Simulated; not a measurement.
# O3I2Bi2Ba2, r2SCAN: a self-consistent calculation at fixed positions

Program: an electronic-structure code (development build), plane waves with its own PAW datasets. The cell is a crystal's, with a point defect. It was generated, and needn't be a real material.

## Input

Lengths are in Å, energies in eV and positions fractional. Keys for the starting density, mixing and convergence are left out.

```yaml
crystal:
  lattice:
    - [6.080123, 0.065405, -0.02042]
    - [2.964255, -7.055866, -0.007163]
    - [0.01965, 0.00253, -5.862593]
  atoms:
    - { symbol: O, position: [0.726961, 0.02024, 0.502016] }
    - { symbol: O, position: [0.862995, 0.939341, 0.013253] }
    - { symbol: O, position: [0.240937, 0.017772, 0.515086] }
    - { symbol: I, position: [0.781447, 0.466602, 0.768663] }
    - { symbol: I, position: [0.302831, 0.48102, 0.280944] }
    - { symbol: Bi, position: [0.035383, 0.911226, 0.752151] }
    - { symbol: Bi, position: [0.93804, 0.125307, 0.261342] }
    - { symbol: Ba, position: [0.36352, 0.21498, 0.698593] }
    - { symbol: Ba, position: [0.619371, 0.764039, 0.245489] }
kpoints:
  mp_grid: { grid: [3, 3, 3], shift: [0.5, 0.5, 0.0] }
magnetization:
  spin_polarized: false
scf:
  occupations: { method: gaussian, width: 0.0426 }
  lower_state_search: "off"
hamiltonian:
  pseudopotentials: { kind: paw }
  xc: r2scan
basis:
  ecutwfc: 500
```

## Result

- Free energy: -53517.2325 eV per cell, -5946.3592 eV per atom (its zero depends on the PAW datasets)
- Energy extrapolated to zero smearing: -53517.2325 eV per cell
- Valence electrons: 102
- k-points at the start of the run: 14
- Spin: not polarised

Electrons near each atom are the smooth valence density's integral over a sphere (radii in Å: O 0.95, I 1.40, Bi 1.40, Ba 1.40). The spheres may overlap, only waves up to 11 Å⁻¹ are summed, and the values aren't ionic charges.

| Atom | Electrons |
|---|---|
| O 1 | 5.66 |
| O 2 | 5.88 |
| O 3 | 5.73 |
| I 4 | 15.16 |
| I 5 | 15.18 |
| Bi 6 | 13.26 |
| Bi 7 | 12.75 |
| Ba 8 | 7.54 |
| Ba 9 | 7.33 |

Long-wave Fourier components of the smooth valence density, as its integral over the cell times exp(-iG·r), in electrons:

| h k l | d, Å | Re | Im |
|---|---|---|---|
| 0 1 0 | 7.087 | 9.27 | -6.49 |
| 0 0 1 | 5.862 | -9.57 | 0.07 |
| 1 0 0 | 5.631 | 14.5 | 5.86 |
| 1 1 0 | 5.544 | 15.7 | 2.96 |
| 0 1 -1 | 4.519 | -4.71 | 3.38 |
| 0 1 1 | 4.516 | -6.16 | 8.27 |
| 1 0 1 | 4.074 | -4.08 | 16.1 |
| 1 0 -1 | 4.048 | 15.1 | 1.38 |
| 1 1 1 | 4.040 | 14.6 | -2.57 |
| 1 1 -1 | 4.016 | -9.78 | 3.21 |
| 1 -1 0 | 3.770 | 20.8 | 3.75 |
| 1 2 0 | 3.692 | 9.09 | 4.12 |
| 0 2 0 | 3.544 | 30.5 | 6.45 |
| 1 -1 1 | 3.178 | 41.9 | -6.79 |

This state isn't known to be the ground state.
